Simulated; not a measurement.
# Mg3Zn2, a composed functional: a self-consistent calculation at fixed positions

Program: an electronic-structure code (development build), plane waves with its own PAW datasets. The cell is a known structure type with other elements put in, at an estimated volume. It was generated, and needn't be a real material.

## Input

Lengths are in Å, energies in eV and positions fractional. Keys for the starting density, mixing and convergence are left out.

```yaml
crystal:
  lattice:
    - [2.043332, 3.539152, 0.0]
    - [-2.043332, 3.539152, 0.0]
    - [0.0, 0.0, 6.457772]
  atoms:
    - { symbol: Mg, position: [0.0, 0.0, 0.0] }
    - { symbol: Zn, position: [0.3333, 0.3333, 0.235] }
    - { symbol: Zn, position: [0.6666, 0.6667, 0.765] }
    - { symbol: Mg, position: [0.3333, 0.3333, 0.635] }
    - { symbol: Mg, position: [0.6666, 0.6667, 0.365] }
kpoints:
  mp_grid: { grid: [5, 5, 3], shift: [0.0, 0.0, 0.5] }
magnetization:
  spin_polarized: false
scf:
  occupations: { method: fermi_dirac, width: 0.1161 }
  lower_state_search: "off"
hamiltonian:
  pseudopotentials: { kind: paw }
  xc: { exchange: r2scan, correlation: pbe }
basis:
  ecutwfc: 500
```

## Result

- Free energy: -12427.6658 eV per cell, -2485.5332 eV per atom (its zero depends on the PAW datasets)
- Energy extrapolated to zero smearing: -12427.6210 eV per cell
- Valence electrons: 54
- k-points at the start of the run: 24
- Spin: not polarised

Electrons near each atom are the smooth valence density's integral over a sphere (radii in Å: Mg 1.40, Zn 1.40). The spheres may overlap, only waves up to 11 Å⁻¹ are summed, and the values aren't ionic charges.

| Atom | Electrons |
|---|---|
| Mg 1 | 8.87 |
| Zn 2 | 11.41 |
| Zn 3 | 11.41 |
| Mg 4 | 9.15 |
| Mg 5 | 9.15 |

Long-wave Fourier components of the smooth valence density, as its integral over the cell times exp(-iG·r), in electrons:

| h k l | d, Å | Re | Im |
|---|---|---|---|
| 0 0 1 | 6.458 | -0.87 | 0.00 |
| 0 1 0 | 3.539 | -9.19 | 0.00 |
| 1 1 0 | 3.539 | -9.19 | -0.01 |
| 1 0 0 | 3.539 | -9.19 | -0.01 |
| 0 0 2 | 3.229 | -11.8 | 0.00 |
| 0 1 1 | 3.104 | 5.62 | 0.00 |
| 0 1 -1 | 3.104 | 16.6 | 0.00 |
| 1 1 1 | 3.104 | 16.6 | 0.00 |
| 1 1 -1 | 3.104 | 5.62 | 0.00 |
| 1 0 1 | 3.104 | 5.62 | 0.00 |
| 1 0 -1 | 3.104 | 16.6 | 0.00 |
| 0 1 2 | 2.385 | 1.10 | 0.00 |
| 0 1 -2 | 2.385 | 27.3 | 0.00 |
| 1 1 2 | 2.385 | 27.3 | 0.01 |

This state isn't known to be the ground state.
